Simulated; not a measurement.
# V4Fe4, PBE: a self-consistent calculation at fixed positions

Program: an electronic-structure code (development build), plane waves with its own PAW datasets. The cell is a crystal's, with a point defect. It was generated, and needn't be a real material.

## Input

Lengths are in Å, energies in eV and positions fractional. Keys for the starting density, mixing and convergence are left out.

```yaml
crystal:
  lattice:
    - [5.892358, -0.009307, -0.002007]
    - [-0.009307, 5.90326, -0.00605]
    - [-0.001004, -0.003025, 2.953369]
  atoms:
    - { symbol: V, position: [0.257544, 0.21848, 0.495063] }
    - { symbol: Fe, position: [0.24045, 0.733512, 0.57175] }
    - { symbol: V, position: [0.713592, 0.21101, 0.515614] }
    - { symbol: V, position: [0.753505, 0.735224, 0.477247] }
    - { symbol: Fe, position: [0.948866, 0.982514, 0.913562] }
    - { symbol: Fe, position: [0.993185, 0.471781, 0.017819] }
    - { symbol: Fe, position: [0.475088, 0.994101, 0.960783] }
    - { symbol: V, position: [0.455466, 0.511776, 0.122459] }
kpoints:
  mp_grid: { grid: [3, 3, 6], shift: [0.0, 0.5, 0.0] }
magnetization:
  spin_polarized: false
scf:
  occupations: { method: fermi_dirac, width: 0.0134 }
  lower_state_search: "off"
hamiltonian:
  pseudopotentials: { kind: paw }
  xc: pbe
basis:
  ecutwfc: 420
```

## Result

- Free energy: -29570.3850 eV per cell, -3696.2981 eV per atom (its zero depends on the PAW datasets)
- Energy extrapolated to zero smearing: -29570.3815 eV per cell
- Valence electrons: 116
- k-points at the start of the run: 28
- Spin: not polarised

Electrons near each atom are the smooth valence density's integral over a sphere (radii in Å: V 1.40, Fe 1.40). The spheres may overlap, only waves up to 11 Å⁻¹ are summed, and the values aren't ionic charges.

| Atom | Electrons |
|---|---|
| V 1 | 12.53 |
| Fe 2 | 16.00 |
| V 3 | 12.55 |
| V 4 | 12.49 |
| Fe 5 | 16.07 |
| Fe 6 | 15.79 |
| Fe 7 | 16.19 |
| V 8 | 12.64 |

Long-wave Fourier components of the smooth valence density, as the integral over the cell of the density times exp(-iG·r), in electrons:

| h k l | d, Å | Re | Im |
|---|---|---|---|
| 0 1 0 | 5.903 | 5.71 | 3.97 |
| 1 0 0 | 5.892 | 0.97 | -3.60 |
| 1 -1 0 | 4.177 | -7.40 | 3.64 |
| 1 1 0 | 4.164 | -2.00 | 6.78 |
| 0 0 1 | 2.953 | 3.11 | 6.00 |
| 0 2 0 | 2.952 | 7.15 | -4.95 |
| 2 0 0 | 2.946 | 3.10 | 11.9 |
| 0 1 -1 | 2.643 | 5.42 | -16.5 |
| 1 -2 0 | 2.642 | 4.49 | -3.58 |
| 1 0 -1 | 2.641 | 3.16 | -4.11 |
| 1 0 1 | 2.640 | 7.04 | 9.11 |
| 2 -1 0 | 2.639 | 2.96 | 8.27 |
| 0 1 1 | 2.639 | -1.64 | 11.9 |
| 1 2 0 | 2.636 | 1.84 | 10.4 |

This state isn't known to be the ground state. Spin polarisation was switched off, and a magnetic state may lie much lower.
